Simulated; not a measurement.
# BeF, r2SCAN: a self-consistent calculation at fixed positions

Program: an electronic-structure code (development build), plane waves with its own PAW datasets. The cell is a known structure type with other elements put in, then strained and with its atoms displaced. It was generated, and needn't be a real material.

## Input

Lengths are in Å, energies in eV and positions fractional. Keys for the starting density, mixing and convergence are left out.

```yaml
crystal:
  lattice:
    - [2.735871, -0.063986, 0.057478]
    - [-0.063986, 2.635467, -0.018189]
    - [0.057478, -0.018189, 2.775145]
  atoms:
    - { symbol: Be, position: [0.001246, 0.005981, 0.99164] }
    - { symbol: F, position: [0.508023, 0.511198, 0.523526] }
kpoints:
  mp_grid: { grid: [7, 7, 6], shift: [0.0, 0.5, 0.5] }
magnetization:
  spin_polarized: false
scf:
  occupations: { method: fermi_dirac }
  lower_state_search: "off"
hamiltonian:
  pseudopotentials: { kind: paw }
  xc: r2scan
basis:
  ecutwfc: 500
```

## Result

- Free energy: -900.7443 eV per cell, -450.3721 eV per atom (its zero depends on the PAW datasets)
- Energy extrapolated to zero smearing: -900.7295 eV per cell
- Valence electrons: 9
- k-points at the start of the run: 147
- Spin: not polarised

Electrons near each atom are the smooth valence density's integral over a sphere (radii in Å: Be 1.31, F 0.96). The spheres may overlap, only waves up to 11 Å⁻¹ are summed, and the values aren't ionic charges.

| Atom | Electrons |
|---|---|
| Be 1 | 1.24 |
| F 2 | 6.67 |

Long-wave Fourier components of the smooth valence density, as its integral over the cell times exp(-iG·r), in electrons:

| h k l | d, Å | Re | Im |
|---|---|---|---|
| 0 0 1 | 2.773 | -4.86 | 0.76 |
| 1 0 0 | 2.732 | -4.89 | 0.25 |
| 0 1 0 | 2.633 | -4.88 | 0.35 |
| 1 0 1 | 1.988 | 3.88 | -0.80 |
| 1 -1 0 | 1.942 | 3.80 | 0.07 |
| 0 1 -1 | 1.921 | 3.74 | 0.30 |
| 1 0 -1 | 1.907 | 3.74 | 0.38 |
| 0 1 1 | 1.898 | 3.60 | -0.82 |
| 1 1 0 | 1.853 | 3.54 | -0.44 |
| 1 -1 1 | 1.620 | -3.02 | 0.37 |
| 1 -1 -1 | 1.563 | -2.84 | -0.47 |
| 1 1 1 | 1.555 | -2.75 | 0.73 |
| 1 1 -1 | 1.527 | -2.77 | -0.06 |
| 0 0 2 | 1.387 | 2.15 | -0.68 |

This state isn't known to be the ground state.
